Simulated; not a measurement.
# Lu2Si2Au2, r2SCAN: a self-consistent calculation at fixed positions

Program: an electronic-structure code (development build), plane waves with its own PAW datasets. The cell is strained, with displaced atoms. It was generated, and needn't be a real material.

## Input

Lengths are in Å, energies in eV and positions fractional. Keys for the starting density, mixing and convergence are left out.

```yaml
crystal:
  lattice:
    - [2.172931, 3.718952, -0.053871]
    - [-2.147765, 3.704423, 0.023772]
    - [-0.130122, -0.029123, 6.821068]
  atoms:
    - { symbol: Lu, position: [0.992846, 0.998147, 0.999257] }
    - { symbol: Lu, position: [0.994101, 0.018075, 0.499142] }
    - { symbol: Si, position: [0.3462, 0.32045, 0.298799] }
    - { symbol: Si, position: [0.328351, 0.328422, 0.700363] }
    - { symbol: Au, position: [0.660269, 0.66254, 0.214149] }
    - { symbol: Au, position: [0.652439, 0.678951, 0.769412] }
kpoints:
  mp_grid: { grid: [5, 5, 3], shift: [0.0, 0.5, 0.0] }
magnetization:
  spin_polarized: false
scf:
  occupations: { method: fermi_dirac }
  lower_state_search: "off"
hamiltonian:
  pseudopotentials: { kind: paw }
  xc: r2scan
basis:
  ecutwfc: 500
```

## Result

- Free energy: -57097.2364 eV per cell, -9516.2061 eV per atom (its zero depends on the PAW datasets)
- Energy extrapolated to zero smearing: -57097.2263 eV per cell
- Valence electrons: 96
- k-points at the start of the run: 38
- Spin: not polarised

Electrons near each atom are the smooth valence density's integral over a sphere (radii in Å: Lu 1.40, Si 1.40, Au 1.40). The spheres may overlap, only waves up to 11 Å⁻¹ are summed, and the values aren't ionic charges.

| Atom | Electrons |
|---|---|
| Lu 1 | 22.93 |
| Lu 2 | 23.04 |
| Si 3 | 3.56 |
| Si 4 | 3.59 |
| Au 5 | 18.16 |
| Au 6 | 18.17 |

Long-wave Fourier components of the smooth valence density, as the integral over the cell of the density times exp(-iG·r), in electrons:

| h k l | d, Å | Re | Im |
|---|---|---|---|
| 0 0 1 | 6.817 | 3.99 | 0.28 |
| 1 0 0 | 3.743 | 21.2 | 21.6 |
| 0 1 0 | 3.722 | 23.5 | 19.1 |
| 1 1 0 | 3.712 | 23.6 | -21.8 |
| 0 0 2 | 3.409 | 10.2 | -2.17 |
| 1 0 -1 | 3.333 | -2.22 | 5.13 |
| 0 1 1 | 3.306 | -2.53 | 7.86 |
| 1 1 -1 | 3.271 | -1.45 | -1.42 |
| 1 1 1 | 3.249 | -1.60 | -2.96 |
| 1 0 1 | 3.232 | -1.73 | 3.96 |
| 0 1 -1 | 3.229 | -0.79 | 5.83 |
| 1 0 -2 | 2.567 | 40.3 | -14.6 |
| 0 1 2 | 2.549 | 41.6 | -15.4 |
| 1 1 -2 | 2.521 | 41.3 | 14.0 |

This state isn't known to be the ground state.
